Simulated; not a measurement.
# CuF3K, PBE: a self-consistent calculation at fixed positions

Program: an electronic-structure code (development build), plane waves with its own PAW datasets. The cell is a known structure type with other elements put in, at an estimated volume. It was generated, and needn't be a real material.

## Input

Lengths are in Å, energies in eV and positions fractional. Keys for the starting density, mixing and convergence are left out.

```yaml
crystal:
  lattice:
    - [4.15127132, 0.0, 0.0]
    - [0.0, 4.15127132, 0.0]
    - [0.0, 0.0, 4.15127132]
  atoms:
    - { symbol: Cu, position: [0.0, 0.0, 0.0], spin: 1.0 }
    - { symbol: F, position: [0.5, 0.0, 0.0] }
    - { symbol: F, position: [0.0, 0.5, 0.0] }
    - { symbol: F, position: [0.0, 0.0, 0.5] }
    - { symbol: K, position: [0.5, 0.5, 0.5] }
kpoints:
  mp_grid: { grid: [4, 4, 4], shift: [0.0, 0.0, 0.0] }
magnetization:
  spin_polarized: true
scf:
  occupations: { method: fermi_dirac }
hamiltonian:
  pseudopotentials: { kind: paw }
  xc: pbe
basis:
  ecutwfc: 420
```

## Result

- Free energy: -10590.1223 eV per cell, -2118.0245 eV per atom (its zero depends on the PAW datasets)
- Energy extrapolated to zero smearing: -10590.0890 eV per cell
- Valence electrons: 49
- k-points at the start of the run: 10
- Spin: collinear
- Total spin moment of the cell: about 0.8 μB

Electrons near each atom are the smooth valence density's integral over a sphere (radii in Å: Cu 1.40, F 0.96, K 1.40). The spheres may overlap, only waves up to 11 Å⁻¹ are summed, and the values aren't ionic charges. The spin moments are the program's own, from other spheres that don't overlap.

| Atom | Electrons | Spin moment, μB |
|---|---|---|
| Cu 1 | 18.37 | 0.61 |
| F 2 | 6.68 | 0.07 |
| F 3 | 6.68 | 0.07 |
| F 4 | 6.68 | 0.07 |
| K 5 | 7.83 | 0.00 |

Long-wave Fourier components of the smooth valence density, as the integral over the cell of the density times exp(-iG·r), in electrons:

| h k l | d, Å | Re | Im |
|---|---|---|---|
| 0 0 1 | 4.151 | 15.9 | 0.00 |
| 0 1 0 | 4.151 | 15.9 | 0.00 |
| 1 0 0 | 4.151 | 15.9 | 0.00 |
| 0 1 1 | 2.935 | 13.8 | 0.00 |
| 0 1 -1 | 2.935 | 13.8 | 0.00 |
| 1 0 1 | 2.935 | 13.8 | 0.00 |
| 1 0 -1 | 2.935 | 13.8 | 0.00 |
| 1 1 0 | 2.935 | 13.8 | 0.00 |
| 1 -1 0 | 2.935 | 13.8 | 0.00 |
| 1 1 1 | 2.397 | -5.26 | 0.00 |
| 1 1 -1 | 2.397 | -5.26 | 0.00 |
| 1 -1 1 | 2.397 | -5.26 | 0.00 |
| 1 -1 -1 | 2.397 | -5.26 | 0.00 |
| 0 0 2 | 2.076 | 27.3 | 0.00 |

This state isn't known to be the ground state.
